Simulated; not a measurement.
# O3Pb2Ni2, PBEsol: a self-consistent calculation at fixed positions

Program: an electronic-structure code (development build), plane waves with its own PAW datasets. The cell is a known structure type with other elements put in, at an estimated volume. It was generated, and needn't be a real material.

## Input

Lengths are in Å, energies in eV and positions fractional. Keys for the starting density, mixing and convergence are left out.

```yaml
crystal:
  lattice:
    - [2.613098, 4.526017, 0.0]
    - [-2.613098, 4.526017, 0.0]
    - [0.0, -3.017342, 4.322534]
  atoms:
    - { symbol: O, position: [0.0, 0.0, 0.5] }
    - { symbol: O, position: [0.5, 0.0, 0.5] }
    - { symbol: O, position: [0.0, 0.5, 0.5] }
    - { symbol: Pb, position: [0.2351, 0.2351, 0.7053] }
    - { symbol: Pb, position: [0.7649, 0.7649, 0.2947] }
    - { symbol: Ni, position: [0.0, 0.0, 0.0] }
    - { symbol: Ni, position: [0.5, 0.5, 0.5] }
kpoints:
  mp_grid: { grid: [4, 4, 4], shift: [0.0, 0.0, 0.0] }
magnetization:
  spin_polarized: false
scf:
  occupations: { method: fermi_dirac, width: 0.0263 }
  lower_state_search: "off"
hamiltonian:
  pseudopotentials: { kind: paw }
  xc: pbesol
basis:
  ecutwfc: 420
```

## Result

- Free energy: -36781.0015 eV per cell, -5254.4288 eV per atom (its zero depends on the PAW datasets)
- Energy extrapolated to zero smearing: -36780.9874 eV per cell
- Valence electrons: 82
- k-points at the start of the run: 13
- Spin: not polarised

Electrons near each atom are the smooth valence density's integral over a sphere (radii in Å: O 0.95, Pb 1.40, Ni 1.38). The spheres may overlap, only waves up to 11 Å⁻¹ are summed, and the values aren't ionic charges.

| Atom | Electrons |
|---|---|
| O 1 | 6.11 |
| O 2 | 6.11 |
| O 3 | 6.11 |
| Pb 4 | 13.93 |
| Pb 5 | 13.93 |
| Ni 6 | 17.03 |
| Ni 7 | 17.04 |

Long-wave Fourier components of the smooth valence density, as its integral over the cell times exp(-iG·r), in electrons:

| h k l | d, Å | Re | Im |
|---|---|---|---|
| 0 0 1 | 4.322 | -20.9 | 0.00 |
| 0 1 0 | 4.273 | 6.96 | 0.00 |
| 1 0 0 | 4.273 | 6.96 | 0.00 |
| 1 1 -1 | 4.273 | 6.96 | 0.00 |
| 0 1 -1 | 3.711 | 6.95 | 0.00 |
| 1 0 -1 | 3.711 | 6.95 | 0.00 |
| 1 1 0 | 3.711 | 6.95 | 0.00 |
| 0 1 1 | 2.636 | 33.4 | 0.00 |
| 1 0 1 | 2.636 | 33.4 | 0.00 |
| 1 1 -2 | 2.636 | 33.4 | 0.00 |
| 1 2 -1 | 2.613 | 34.2 | 0.00 |
| 1 -1 0 | 2.613 | 34.2 | 0.00 |
| 2 1 -1 | 2.613 | 34.2 | 0.00 |
| 0 1 -2 | 2.250 | 8.08 | 0.00 |

This state isn't known to be the ground state.
